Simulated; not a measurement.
# C6B6, PBE: a self-consistent calculation at fixed positions

Program: an electronic-structure code (development build), plane waves with its own PAW datasets. The cell is a known structure type with other elements put in, then strained and with its atoms displaced. It was generated, and needn't be a real material.

## Input

Lengths are in Å, energies in eV and positions fractional. Keys for the starting density, mixing and convergence are left out.

```yaml
crystal:
  lattice:
    - [2.741928, -0.013349, -0.084311]
    - [-1.382525, 2.283041, 0.05715]
    - [-0.413247, 0.084863, 12.978424]
  atoms:
    - { symbol: C, position: [0.984331, 0.985421, 0.005186] }
    - { symbol: C, position: [0.019761, 0.011953, 0.49427] }
    - { symbol: C, position: [0.372017, 0.68204, 0.158374] }
    - { symbol: C, position: [0.628862, 0.344429, 0.664847] }
    - { symbol: C, position: [0.339727, 0.687998, 0.829834] }
    - { symbol: C, position: [0.659921, 0.33068, 0.32947] }
    - { symbol: B, position: [0.006463, 0.005911, 0.125646] }
    - { symbol: B, position: [0.031296, 0.021861, 0.615623] }
    - { symbol: B, position: [0.340717, 0.673353, 0.286301] }
    - { symbol: B, position: [0.656768, 0.331137, 0.790489] }
    - { symbol: B, position: [0.338737, 0.654317, 0.961145] }
    - { symbol: B, position: [0.664824, 0.361172, 0.461379] }
kpoints:
  mp_grid: { grid: [8, 8, 2], shift: [0.5, 0.5, 0.0] }
magnetization:
  spin_polarized: false
scf:
  occupations: { method: fermi_dirac }
  lower_state_search: "off"
hamiltonian:
  pseudopotentials: { kind: paw }
  xc: pbe
basis:
  ecutwfc: 420
```

## Result

- Free energy: -2434.3974 eV per cell, -202.8664 eV per atom (its zero depends on the PAW datasets)
- Energy extrapolated to zero smearing: -2434.3255 eV per cell
- Valence electrons: 42
- k-points at the start of the run: 64
- Spin: not polarised

Electrons near each atom are the smooth valence density's integral over a sphere (radii in Å: C 1.06, B 1.15). The spheres may overlap, only waves up to 11 Å⁻¹ are summed, and the values aren't ionic charges.

| Atom | Electrons |
|---|---|
| C 1 | 4.25 |
| C 2 | 4.38 |
| C 3 | 4.26 |
| C 4 | 4.15 |
| C 5 | 4.17 |
| C 6 | 4.10 |
| B 7 | 4.01 |
| B 8 | 3.76 |
| B 9 | 3.65 |
| B 10 | 3.79 |
| B 11 | 3.59 |
| B 12 | 3.77 |

Long-wave Fourier components of the smooth valence density, as its integral over the cell times exp(-iG·r), in electrons:

| h k l | d, Å | Re | Im |
|---|---|---|---|
| 0 0 1 | 12.959 | 0.09 | -0.33 |
| 0 0 2 | 6.479 | 0.38 | -0.68 |
| 0 0 3 | 4.320 | -0.46 | -0.68 |
| 0 0 4 | 3.240 | 0.31 | -0.87 |
| 0 0 5 | 2.592 | -0.21 | -0.37 |
| 1 -1 0 | 2.356 | 1.10 | -0.41 |
| 1 -1 -1 | 2.343 | -1.79 | 4.64 |
| 1 0 0 | 2.337 | -0.90 | -0.26 |
| 1 0 -1 | 2.318 | 0.36 | -2.89 |
| 1 -1 1 | 2.294 | 1.00 | 4.22 |
| 1 0 1 | 2.281 | -0.51 | -3.19 |
| 0 1 0 | 2.276 | 0.28 | 0.16 |
| 1 -1 -2 | 2.258 | 4.86 | 2.91 |
| 0 1 1 | 2.247 | 1.13 | 3.71 |

This state isn't known to be the ground state.
